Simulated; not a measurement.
# PtCoF6, r2SCAN +U: a self-consistent calculation at fixed positions

Program: an electronic-structure code (development build), plane waves with its own PAW datasets. The cell matches entry 1536613 of the Crystallography Open Database, at 1.032 times its volume per atom.

## Input

Lengths are in Å, energies in eV and positions fractional. Keys for the starting density, mixing and convergence are left out.

```yaml
crystal:
  lattice:
    - [2.52630362, 1.45856645, 4.6517637]
    - [-2.52630362, 1.45856645, 4.6517637]
    - [0.0, -2.91712279, 4.6517637]
  atoms:
    - { symbol: Pt, position: [0.0, 0.0, 0.0] }
    - { symbol: Co, position: [0.5, 0.5, 0.5] }
    - { symbol: F, position: [0.236, 0.64, 0.875] }
    - { symbol: F, position: [0.875, 0.236, 0.64] }
    - { symbol: F, position: [0.64, 0.875, 0.236] }
    - { symbol: F, position: [0.764, 0.36, 0.125] }
    - { symbol: F, position: [0.125, 0.764, 0.36] }
    - { symbol: F, position: [0.36, 0.125, 0.764] }
kpoints:
  mp_grid: { grid: [4, 4, 4], shift: [0.0, 0.0, 0.0] }
magnetization:
  spin_polarized: true
scf:
  occupations: { method: fermi_dirac }
hamiltonian:
  pseudopotentials: { kind: paw }
  xc: r2scan
  hubbard:
    projectors: all-electron-ortho-atomic
    sites: [{ species: Co, l: d, u_eff: 3.27 }]
total_charge: -2
basis:
  ecutwfc: 500
```

## Result

- Free energy: -22507.4962 eV per cell, -2813.4370 eV per atom (its zero depends on the PAW datasets)
- Energy extrapolated to zero smearing: -22507.4696 eV per cell
- Valence electrons: 79
- k-points at the start of the run: 14
- Spin: collinear
- Total spin moment of the cell: about 3.0 μB

Electrons near each atom are the smooth valence density's integral over a sphere (radii in Å: Pt 1.40, Co 1.39, F 0.96). The spheres may overlap, only waves up to 11 Å⁻¹ are summed, and the values aren't ionic charges. The spin moments are the program's own, from other spheres that don't overlap.

| Atom | Electrons | Spin moment, μB |
|---|---|---|
| Pt 1 | 18.25 | 0.63 |
| Co 2 | 17.05 | 1.70 |
| F 3 | 6.86 | 0.05 |
| F 4 | 6.86 | 0.05 |
| F 5 | 6.86 | 0.05 |
| F 6 | 6.86 | 0.05 |
| F 7 | 6.86 | 0.05 |
| F 8 | 6.86 | 0.05 |

Eigenvalues of the Hubbard occupation matrices (spin up; spin down):

- Co 2 3d: 0.93 0.93 0.99 1.00 1.00; 0.05 0.05 0.97 0.97 0.99

Long-wave Fourier components of the smooth valence density, as its integral over the cell times exp(-iG·r), in electrons:

| h k l | d, Å | Re | Im |
|---|---|---|---|
| 1 1 1 | 4.652 | -0.39 | 0.00 |
| 0 1 0 | 4.175 | 1.06 | 0.00 |
| 1 0 0 | 4.175 | 1.06 | 0.00 |
| 0 0 1 | 4.175 | 1.06 | 0.00 |
| 1 1 0 | 3.707 | 32.2 | 0.00 |
| 0 1 1 | 3.707 | 32.2 | 0.00 |
| 1 0 1 | 3.707 | 32.2 | 0.00 |
| 1 2 1 | 2.728 | 17.0 | 0.00 |
| 2 1 1 | 2.728 | 17.0 | 0.00 |
| 1 1 2 | 2.728 | 17.0 | 0.00 |
| 0 1 -1 | 2.526 | 7.06 | 0.00 |
| 1 0 -1 | 2.526 | 7.06 | 0.00 |
| 1 -1 0 | 2.526 | 7.06 | 0.00 |
| 1 2 2 | 2.353 | -4.11 | 0.00 |

This state isn't known to be the ground state.
